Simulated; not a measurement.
# Sn2Y2Au2, r2SCAN: a self-consistent calculation at fixed positions

Program: an electronic-structure code (development build), plane waves with its own PAW datasets. The cell is a crystal's, with a point defect. It was generated, and needn't be a real material.

## Input

Lengths are in Å, energies in eV and positions fractional. Keys for the starting density, mixing and convergence are left out.

```yaml
crystal:
  lattice:
    - [2.450791, 4.157187, -0.022172]
    - [-2.3565, 4.102748, -0.003413]
    - [-0.029836, -0.023493, 7.612011]
  atoms:
    - { symbol: Sn, position: [0.639385, 0.674345, 0.481441] }
    - { symbol: "Y", position: [0.370503, 0.329216, 0.958107] }
    - { symbol: "Y", position: [0.980109, 0.049287, 0.247865] }
    - { symbol: Sn, position: [0.026587, 0.004143, 0.735309] }
    - { symbol: Au, position: [0.707907, 0.602521, 0.07162] }
    - { symbol: Au, position: [0.370644, 0.302463, 0.559593] }
kpoints:
  mp_grid: { grid: [4, 5, 3], shift: [0.0, 0.0, 0.0] }
magnetization:
  spin_polarized: false
scf:
  occupations: { method: fermi_dirac }
  lower_state_search: "off"
hamiltonian:
  pseudopotentials: { kind: paw }
  xc: r2scan
basis:
  ecutwfc: 500
```

## Result

- Free energy: -46125.8207 eV per cell, -7687.6368 eV per atom (its zero depends on the PAW datasets)
- Energy extrapolated to zero smearing: -46125.7499 eV per cell
- Valence electrons: 88
- k-points at the start of the run: 31
- Spin: not polarised

Electrons near each atom are the smooth valence density's integral over a sphere (radii in Å: Sn 1.40, Y 1.40, Au 1.40). The spheres may overlap, only waves up to 11 Å⁻¹ are summed, and the values aren't ionic charges.

| Atom | Electrons |
|---|---|
| Sn 1 | 12.29 |
| Y 2 | 8.91 |
| Y 3 | 8.86 |
| Sn 4 | 12.19 |
| Au 5 | 18.05 |
| Au 6 | 17.92 |

Long-wave Fourier components of the smooth valence density, as the integral over the cell of the density times exp(-iG·r), in electrons:

| h k l | d, Å | Re | Im |
|---|---|---|---|
| 0 0 1 | 7.612 | -4.89 | 2.88 |
| 1 0 0 | 4.196 | -8.21 | 5.46 |
| 1 1 0 | 4.129 | -1.42 | -6.62 |
| 0 1 0 | 4.114 | -7.61 | -4.58 |
| 0 0 2 | 3.806 | 17.9 | -16.8 |
| 1 0 -1 | 3.690 | -7.22 | 8.85 |
| 1 0 1 | 3.659 | 20.4 | 10.3 |
| 1 1 -1 | 3.639 | 14.3 | -10.8 |
| 0 1 1 | 3.624 | 3.86 | 11.9 |
| 1 1 1 | 3.620 | -9.41 | -5.16 |
| 0 1 -1 | 3.614 | -14.0 | -0.69 |
| 1 0 -2 | 2.833 | -30.5 | 1.03 |
| 1 1 -2 | 2.807 | -20.2 | -3.49 |
| 1 0 2 | 2.805 | -24.0 | 7.21 |

This state isn't known to be the ground state.
